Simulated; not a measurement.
# IrO6BaLaSr, r2SCAN: a self-consistent calculation at fixed positions

Program: an electronic-structure code (development build), plane waves with its own PAW datasets. The cell is a crystal's, with a point defect. It was generated, and needn't be a real material.

## Input

Lengths are in Å, energies in eV and positions fractional. Keys for the starting density, mixing and convergence are left out.

```yaml
crystal:
  lattice:
    - [5.920928, -0.043994, -0.055113]
    - [2.879118, 5.129227, -0.03981]
    - [2.859494, 1.666614, 4.881081]
  atoms:
    - { symbol: Ir, position: [0.494086, 0.502524, 0.498611] }
    - { symbol: O, position: [0.727767, 0.732583, 0.269462] }
    - { symbol: O, position: [0.29408, 0.727631, 0.721492] }
    - { symbol: O, position: [0.700317, 0.280135, 0.745097] }
    - { symbol: O, position: [0.285749, 0.291702, 0.71355] }
    - { symbol: O, position: [0.288279, 0.748135, 0.246529] }
    - { symbol: O, position: [0.71947, 0.275619, 0.299261] }
    - { symbol: Ba, position: [0.262785, 0.272227, 0.232661] }
    - { symbol: La, position: [0.765792, 0.720894, 0.791257] }
    - { symbol: Sr, position: [0.995456, 0.004008, 0.006452] }
kpoints:
  mp_grid: { grid: [4, 4, 4], shift: [0.0, 0.0, 0.5] }
magnetization:
  spin_polarized: false
scf:
  occupations: { method: gaussian, width: 0.1043 }
  lower_state_search: "off"
hamiltonian:
  pseudopotentials: { kind: paw }
  xc: r2scan
basis:
  ecutwfc: 500
```

## Result

- Free energy: -31150.9473 eV per cell, -3115.0947 eV per atom (its zero depends on the PAW datasets)
- Energy extrapolated to zero smearing: -31150.9209 eV per cell
- Valence electrons: 84
- k-points at the start of the run: 32
- Spin: not polarised

Electrons near each atom are the smooth valence density's integral over a sphere (radii in Å: Ir 1.40, O 0.95, Ba 1.40, La 1.40, Sr 1.40). The spheres may overlap, only waves up to 11 Å⁻¹ are summed, and the values aren't ionic charges.

| Atom | Electrons |
|---|---|
| Ir 1 | 17.61 |
| O 2 | 5.72 |
| O 3 | 5.75 |
| O 4 | 5.74 |
| O 5 | 5.83 |
| O 6 | 5.74 |
| O 7 | 5.81 |
| Ba 8 | 7.35 |
| La 9 | 7.95 |
| Sr 10 | 8.40 |

Long-wave Fourier components of the smooth valence density, as its integral over the cell times exp(-iG·r), in electrons:

| h k l | d, Å | Re | Im |
|---|---|---|---|
| 1 0 0 | 4.917 | -13.6 | 0.41 |
| 0 0 1 | 4.912 | -8.30 | 0.05 |
| 0 1 0 | 4.875 | -13.1 | 0.93 |
| 1 1 1 | 4.766 | -12.4 | -0.72 |
| 1 1 0 | 4.232 | 18.7 | 1.01 |
| 1 0 1 | 4.206 | 18.6 | 0.85 |
| 0 1 1 | 4.204 | 18.8 | -0.03 |
| 1 0 -1 | 3.027 | 14.0 | 1.32 |
| 0 1 -1 | 3.008 | 12.9 | 3.35 |
| 1 -1 0 | 3.001 | 13.8 | -0.58 |
| 2 1 1 | 2.959 | 13.5 | -1.69 |
| 1 1 2 | 2.947 | 12.9 | -0.21 |
| 1 2 1 | 2.940 | 13.2 | 0.29 |
| 1 1 -1 | 2.578 | -3.38 | -0.31 |

This state isn't known to be the ground state.
